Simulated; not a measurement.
# La2Au2Ge2Sr2Ag2As2, r2SCAN: a self-consistent calculation at fixed positions

Program: an electronic-structure code (development build), plane waves with its own PAW datasets. The cell is a stack of two films. It was generated, and needn't be a real material.

## Input

Lengths are in Å, energies in eV and positions fractional. Keys for the starting density, mixing and convergence are left out.

```yaml
crystal:
  lattice:
    - [4.460479, -0.063315, -0.022179]
    - [0.115853, -7.99526, 0.082941]
    - [-0.042425, -0.086706, 8.522526]
  atoms:
    - { symbol: La, position: [0.874098, 0.516331, 0.219484] }
    - { symbol: La, position: [0.882562, 0.015662, 0.248955] }
    - { symbol: Au, position: [0.357298, 0.760039, 0.368627] }
    - { symbol: Au, position: [0.37921, 0.260224, 0.094343] }
    - { symbol: Ge, position: [0.380954, 0.273314, 0.373406] }
    - { symbol: Ge, position: [0.36939, 0.759575, 0.071276] }
    - { symbol: Sr, position: [0.795242, 0.724396, 0.888126] }
    - { symbol: Sr, position: [0.787375, 0.223141, 0.888871] }
    - { symbol: Ag, position: [0.2847, 0.45122, 0.742733] }
    - { symbol: Ag, position: [0.78621, 0.963705, 0.573884] }
    - { symbol: As, position: [0.315884, 0.978423, 0.734274] }
    - { symbol: As, position: [0.788229, 0.462436, 0.567544] }
kpoints:
  mp_grid: { grid: [4, 3, 2], shift: [0.0, 0.0, 0.0] }
magnetization:
  spin_polarized: false
scf:
  occupations: { method: fermi_dirac }
  lower_state_search: "off"
hamiltonian:
  pseudopotentials: { kind: paw }
  xc: r2scan
basis:
  ecutwfc: 500
```

## Result

- Free energy: -79511.1019 eV per cell, -6625.9252 eV per atom (its zero depends on the PAW datasets)
- Energy extrapolated to zero smearing: -79511.0061 eV per cell
- Valence electrons: 176
- k-points at the start of the run: 14
- Spin: not polarised

Electrons near each atom are the smooth valence density's integral over a sphere (radii in Å: La 1.40, Au 1.40, Ge 1.40, Sr 1.40, Ag 1.40, As 1.40). The spheres may overlap, only waves up to 11 Å⁻¹ are summed, and the values aren't ionic charges.

| Atom | Electrons |
|---|---|
| La 1 | 8.25 |
| La 2 | 8.22 |
| Au 3 | 17.86 |
| Au 4 | 18.10 |
| Ge 5 | 12.92 |
| Ge 6 | 13.13 |
| Sr 7 | 8.25 |
| Sr 8 | 8.23 |
| Ag 9 | 18.05 |
| Ag 10 | 18.09 |
| As 11 | 14.00 |
| As 12 | 13.92 |

Long-wave Fourier components of the smooth valence density, as its integral over the cell times exp(-iG·r), in electrons:

| h k l | d, Å | Re | Im |
|---|---|---|---|
| 0 0 1 | 8.521 | -10.5 | 0.37 |
| 0 1 0 | 7.992 | -0.46 | -2.52 |
| 0 1 1 | 5.890 | -2.13 | -5.57 |
| 0 1 -1 | 5.769 | -6.87 | -5.18 |
| 1 0 0 | 4.459 | -25.9 | -16.3 |
| 0 0 2 | 4.260 | -8.66 | -11.4 |
| 0 2 0 | 3.996 | -3.04 | 25.5 |
| 1 0 -1 | 3.968 | 2.44 | -24.5 |
| 1 1 0 | 3.942 | -1.65 | 9.04 |
| 1 0 1 | 3.934 | -13.6 | -4.79 |
| 1 -1 0 | 3.847 | 1.34 | 3.79 |
| 0 1 2 | 3.792 | -3.27 | 1.47 |
| 0 1 -2 | 3.728 | 9.83 | 6.09 |
| 0 2 1 | 3.647 | -44.9 | 29.9 |

This state isn't known to be the ground state.
